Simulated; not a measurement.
# Cs2F8Br2, PBEsol: a self-consistent calculation at fixed positions

Program: an electronic-structure code (development build), plane waves with its own PAW datasets. The cell is a known structure type with other elements put in, at an estimated volume. It was generated, and needn't be a real material.

## Input

Lengths are in Å, energies in eV and positions fractional. Keys for the starting density, mixing and convergence are left out.

```yaml
crystal:
  lattice:
    - [0.0, 6.392639, 0.0]
    - [6.392639, 0.0, 0.0]
    - [3.196319, 3.196319, -5.750267]
  atoms:
    - { symbol: Cs, position: [0.25, 0.25, 0.5] }
    - { symbol: Cs, position: [0.75, 0.75, 0.5] }
    - { symbol: F, position: [0.773, 0.273, 0.758] }
    - { symbol: F, position: [0.273, 0.469, 0.758] }
    - { symbol: F, position: [0.469, 0.969, 0.758] }
    - { symbol: F, position: [0.969, 0.773, 0.758] }
    - { symbol: F, position: [0.727, 0.531, 0.242] }
    - { symbol: F, position: [0.227, 0.727, 0.242] }
    - { symbol: F, position: [0.031, 0.227, 0.242] }
    - { symbol: F, position: [0.531, 0.031, 0.242] }
    - { symbol: Br, position: [0.5, 0.0, 0.0] }
    - { symbol: Br, position: [0.0, 0.5, 0.0] }
kpoints:
  mp_grid: { grid: [3, 3, 3], shift: [0.0, 0.0, 0.5] }
magnetization:
  spin_polarized: false
scf:
  occupations: { method: fermi_dirac }
  lower_state_search: "off"
hamiltonian:
  pseudopotentials: { kind: paw }
  xc: pbesol
basis:
  ecutwfc: 420
```

## Result

- Free energy: -23045.7868 eV per cell, -1920.4822 eV per atom (its zero depends on the PAW datasets)
- Energy extrapolated to zero smearing: -23045.7868 eV per cell
- Valence electrons: 88
- k-points at the start of the run: 6
- Spin: not polarised

Electrons near each atom are the smooth valence density's integral over a sphere (radii in Å: Cs 1.40, F 0.96, Br 1.40). The spheres may overlap, only waves up to 11 Å⁻¹ are summed, and the values aren't ionic charges.

| Atom | Electrons |
|---|---|
| Cs 1 | 6.73 |
| Cs 2 | 6.73 |
| F 3 | 6.64 |
| F 4 | 6.64 |
| F 5 | 6.64 |
| F 6 | 6.64 |
| F 7 | 6.64 |
| F 8 | 6.64 |
| F 9 | 6.64 |
| F 10 | 6.64 |
| Br 11 | 6.33 |
| Br 12 | 6.33 |

Long-wave Fourier components of the smooth valence density, as the integral over the cell of the density times exp(-iG·r), in electrons:

| h k l | d, Å | Re | Im |
|---|---|---|---|
| 0 0 1 | 5.750 | 0.03 | 0.00 |
| 1 1 1 | 4.520 | -14.8 | 0.00 |
| 1 -1 0 | 4.520 | -14.8 | 0.00 |
| 1 1 0 | 3.554 | -15.5 | 0.00 |
| 1 1 2 | 3.554 | -15.5 | 0.00 |
| 1 -1 1 | 3.554 | -15.5 | 0.00 |
| 1 -1 -1 | 3.554 | -15.5 | 0.00 |
| 0 2 1 | 3.196 | -2.54 | 0.00 |
| 2 0 1 | 3.196 | -2.54 | 0.00 |
| 0 0 2 | 2.875 | -31.9 | 0.00 |
| 0 2 0 | 2.794 | -1.65 | 0.00 |
| 0 2 2 | 2.794 | -1.65 | 0.00 |
| 2 0 0 | 2.794 | -1.65 | 0.00 |
| 2 0 2 | 2.794 | -1.65 | 0.00 |

This state isn't known to be the ground state.
